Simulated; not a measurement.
# Pr4Fe4O4As4, PBE: a self-consistent calculation at fixed positions

Program: an electronic-structure code (development build), plane waves with its own PAW datasets. The cell is a slab in vacuum. It was generated, and needn't be a real material.

## Input

Lengths are in Å, energies in eV and positions fractional. Keys for the starting density, mixing and convergence are left out.

```yaml
crystal:
  lattice:
    - [3.927786, 0.0, 0.0]
    - [-0.140598, 8.894228, 0.0]
    - [0.0, 0.0, 15.869387]
  atoms:
    - { symbol: Pr, position: [0.274133, 0.125774, 0.200827] }
    - { symbol: Pr, position: [0.314655, 0.112981, 0.462014] }
    - { symbol: Pr, position: [0.766614, 0.848063, 0.063846] }
    - { symbol: Pr, position: [0.786336, 0.831982, 0.3316] }
    - { symbol: Fe, position: [0.256602, 0.497372, 0.070697] }
    - { symbol: Fe, position: [0.2878, 0.467329, 0.332997] }
    - { symbol: Fe, position: [0.78992, 0.485602, 0.195879] }
    - { symbol: Fe, position: [0.820099, 0.463956, 0.46369] }
    - { symbol: O, position: [0.248103, 0.984653, 0.067282] }
    - { symbol: O, position: [0.279408, 0.976834, 0.328402] }
    - { symbol: O, position: [0.774512, 0.979546, 0.196246] }
    - { symbol: O, position: [0.800837, 0.965111, 0.4626] }
    - { symbol: As, position: [0.276664, 0.644418, 0.198479] }
    - { symbol: As, position: [0.299712, 0.612129, 0.461211] }
    - { symbol: As, position: [0.758513, 0.330824, 0.06584] }
    - { symbol: As, position: [0.809279, 0.316248, 0.326283] }
kpoints:
  mp_grid: { grid: [5, 2, 1], shift: [0.0, 0.5, 0.0] }
magnetization:
  spin_polarized: false
scf:
  occupations: { method: fermi_dirac }
  lower_state_search: "off"
hamiltonian:
  pseudopotentials: { kind: paw }
  xc: pbe
basis:
  ecutwfc: 420
```

## Result

- Free energy: -67362.5115 eV per cell, -4210.1570 eV per atom (its zero depends on the PAW datasets)
- Energy extrapolated to zero smearing: -67361.3997 eV per cell
- Valence electrons: 200
- k-points at the start of the run: 5
- Spin: not polarised

Electrons near each atom are the smooth valence density's integral over a sphere (radii in Å: Pr 1.40, Fe 1.40, O 0.95, As 1.40). The spheres may overlap, only waves up to 11 Å⁻¹ are summed, and the values aren't ionic charges.

| Atom | Electrons |
|---|---|
| Pr 1 | 10.38 |
| Pr 2 | 10.37 |
| Pr 3 | 10.41 |
| Pr 4 | 10.38 |
| Fe 5 | 15.46 |
| Fe 6 | 15.70 |
| Fe 7 | 15.65 |
| Fe 8 | 15.51 |
| O 9 | 5.60 |
| O 10 | 5.65 |
| O 11 | 5.64 |
| O 12 | 5.59 |
| As 13 | 14.20 |
| As 14 | 14.13 |
| As 15 | 14.00 |
| As 16 | 14.23 |

Long-wave Fourier components of the smooth valence density, as the integral over the cell of the density times exp(-iG·r), in electrons:

| h k l | d, Å | Re | Im |
|---|---|---|---|
| 0 0 1 | 15.869 | -10.8 | -121 |
| 0 1 0 | 8.894 | -40.6 | -6.08 |
| 0 0 2 | 7.935 | 10.5 | -2.61 |
| 0 1 1 | 7.759 | -0.35 | 25.0 |
| 0 1 -1 | 7.759 | 7.20 | -23.6 |
| 0 1 2 | 5.921 | 0.30 | 0.70 |
| 0 1 -2 | 5.921 | -7.38 | -1.95 |
| 0 0 3 | 5.290 | -12.5 | -41.9 |
| 0 1 3 | 4.546 | 3.03 | 1.22 |
| 0 1 -3 | 4.546 | 9.58 | -20.7 |
| 0 2 0 | 4.447 | 50.2 | 14.4 |
| 0 2 1 | 4.282 | 0.94 | -14.2 |
| 0 2 -1 | 4.282 | -18.0 | 40.8 |
| 0 0 4 | 3.967 | 11.0 | -4.37 |

This state isn't known to be the ground state. Spin polarisation was switched off, and a magnetic state may lie much lower.
